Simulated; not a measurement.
# CH3, a composed functional: a self-consistent calculation at fixed positions

Program: an electronic-structure code (development build), plane waves with its own PAW datasets. The system is an isolated atom, molecule or cluster in a periodic box.

## Input

Lengths are in Å, energies in eV and positions fractional. Keys for the starting density, mixing and convergence are left out.

```yaml
crystal:
  lattice:
    - [10.55278, 0.0, 0.0]
    - [0.0, 10.975313, 0.0]
    - [0.0, 0.0, 11.097415]
  atoms:
    - { symbol: C, position: [0.501075306, 0.500647554, 0.492187074], spin: 1.0 }
    - { symbol: H, position: [0.437858939, 0.551502143, 0.5520748] }
    - { symbol: H, position: [0.551316028, 0.437014762, 0.542837106] }
    - { symbol: H, position: [0.562141061, 0.562985238, 0.4479252] }
kpoints:
  mp_grid: { grid: [1, 1, 1], shift: [0.0, 0.0, 0.0] }
magnetization:
  spin_polarized: true
scf:
  occupations: { method: fermi_dirac }
hamiltonian:
  pseudopotentials: { kind: paw }
  xc: { exchange: r2scan, correlation: pbe }
basis:
  ecutwfc: 500
```

## Result

- Free energy: -298.4459 eV per cell, -74.6115 eV per atom (its zero depends on the PAW datasets)
- Energy extrapolated to zero smearing: -298.4459 eV per cell
- Valence electrons: 7
- k-points at the start of the run: 1
- Spin: collinear
- Total spin moment of the cell: about 1.0 μB

Electrons near each atom are the smooth valence density's integral over a sphere (radii in Å: C 1.06, H 0.66). The spheres may overlap, only waves up to 11 Å⁻¹ are summed, and the values aren't ionic charges. The spin moments are the program's own, from other spheres that don't overlap.

| Atom | Electrons | Spin moment, μB |
|---|---|---|
| C 1 | 4.28 | 0.16 |
| H 2 | 0.87 | 0.00 |
| H 3 | 0.94 | 0.00 |
| H 4 | 0.92 | 0.00 |

Long-wave Fourier components of the smooth valence density, as its integral over the cell times exp(-iG·r), in electrons:

| h k l | d, Å | Re | Im |
|---|---|---|---|
| 0 0 1 | 11.097 | -6.61 | 0.03 |
| 0 1 0 | 10.975 | -6.55 | 0.29 |
| 1 0 0 | 10.553 | -6.53 | 0.29 |
| 0 1 1 | 7.803 | 6.29 | -0.29 |
| 0 1 -1 | 7.803 | 6.09 | -0.25 |
| 1 0 1 | 7.647 | 6.30 | -0.30 |
| 1 0 -1 | 7.647 | 6.04 | -0.26 |
| 1 1 0 | 7.607 | 6.20 | -0.52 |
| 1 -1 0 | 7.607 | 6.04 | 0.00 |
| 1 1 1 | 6.274 | -6.08 | 0.59 |
| 1 1 -1 | 6.274 | -5.65 | 0.38 |
| 1 -1 1 | 6.274 | -5.74 | -0.06 |
| 1 -1 -1 | 6.274 | -5.68 | 0.09 |
| 0 0 2 | 5.549 | 5.56 | -0.06 |

This state isn't known to be the ground state.
